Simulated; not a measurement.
# CdSi3Pd, r2SCAN: a self-consistent calculation at fixed positions

Program: an electronic-structure code (development build), plane waves with its own PAW datasets. The cell is a known structure type with other elements put in, at an estimated volume. It was generated, and needn't be a real material.

## Input

Lengths are in Å, energies in eV and positions fractional. Keys for the starting density, mixing and convergence are left out.

```yaml
crystal:
  lattice:
    - [0.0, 4.411409, 0.0]
    - [4.411409, 0.0, 0.0]
    - [2.205704, 2.205704, -5.60795]
  atoms:
    - { symbol: Cd, position: [0.626, 0.626, 0.748] }
    - { symbol: Si, position: [0.752, 0.252, 0.496] }
    - { symbol: Si, position: [0.252, 0.752, 0.496] }
    - { symbol: Pd, position: [0.0, 0.0, 0.0] }
    - { symbol: Si, position: [0.391, 0.391, 0.218] }
kpoints:
  mp_grid: { grid: [5, 5, 3], shift: [0.5, 0.5, 0.0] }
magnetization:
  spin_polarized: false
scf:
  occupations: { method: fermi_dirac }
  lower_state_search: "off"
hamiltonian:
  pseudopotentials: { kind: paw }
  xc: r2scan
basis:
  ecutwfc: 500
```

## Result

- Free energy: -17167.1400 eV per cell, -3433.4280 eV per atom (its zero depends on the PAW datasets)
- Energy extrapolated to zero smearing: -17167.0941 eV per cell
- Valence electrons: 50
- k-points at the start of the run: 24
- Spin: not polarised

Electrons near each atom are the smooth valence density's integral over a sphere (radii in Å: Cd 1.40, Si 1.40, Pd 1.40). The spheres may overlap, only waves up to 11 Å⁻¹ are summed, and the values aren't ionic charges.

| Atom | Electrons |
|---|---|
| Cd 1 | 18.92 |
| Si 2 | 3.02 |
| Si 3 | 3.02 |
| Pd 4 | 16.93 |
| Si 5 | 3.03 |

Long-wave Fourier components of the smooth valence density, as its integral over the cell times exp(-iG·r), in electrons:

| h k l | d, Å | Re | Im |
|---|---|---|---|
| 0 0 1 | 5.608 | 10.7 | 14.7 |
| 0 1 1 | 4.105 | 1.46 | -10.1 |
| 1 0 1 | 4.105 | 1.46 | -10.1 |
| 0 1 0 | 4.105 | 1.46 | 10.1 |
| 1 0 0 | 4.105 | 1.46 | 10.1 |
| 1 1 1 | 3.119 | 24.7 | 0.00 |
| 1 -1 0 | 3.119 | 24.7 | 0.00 |
| 0 1 -1 | 2.852 | 21.0 | 8.22 |
| 1 0 -1 | 2.852 | 21.0 | 8.22 |
| 0 1 2 | 2.852 | 21.0 | -8.22 |
| 1 0 2 | 2.852 | 21.0 | -8.22 |
| 0 0 2 | 2.804 | -0.81 | -0.57 |
| 1 1 0 | 2.726 | 12.2 | -11.9 |
| 1 1 2 | 2.726 | 12.2 | 11.9 |

This state isn't known to be the ground state.
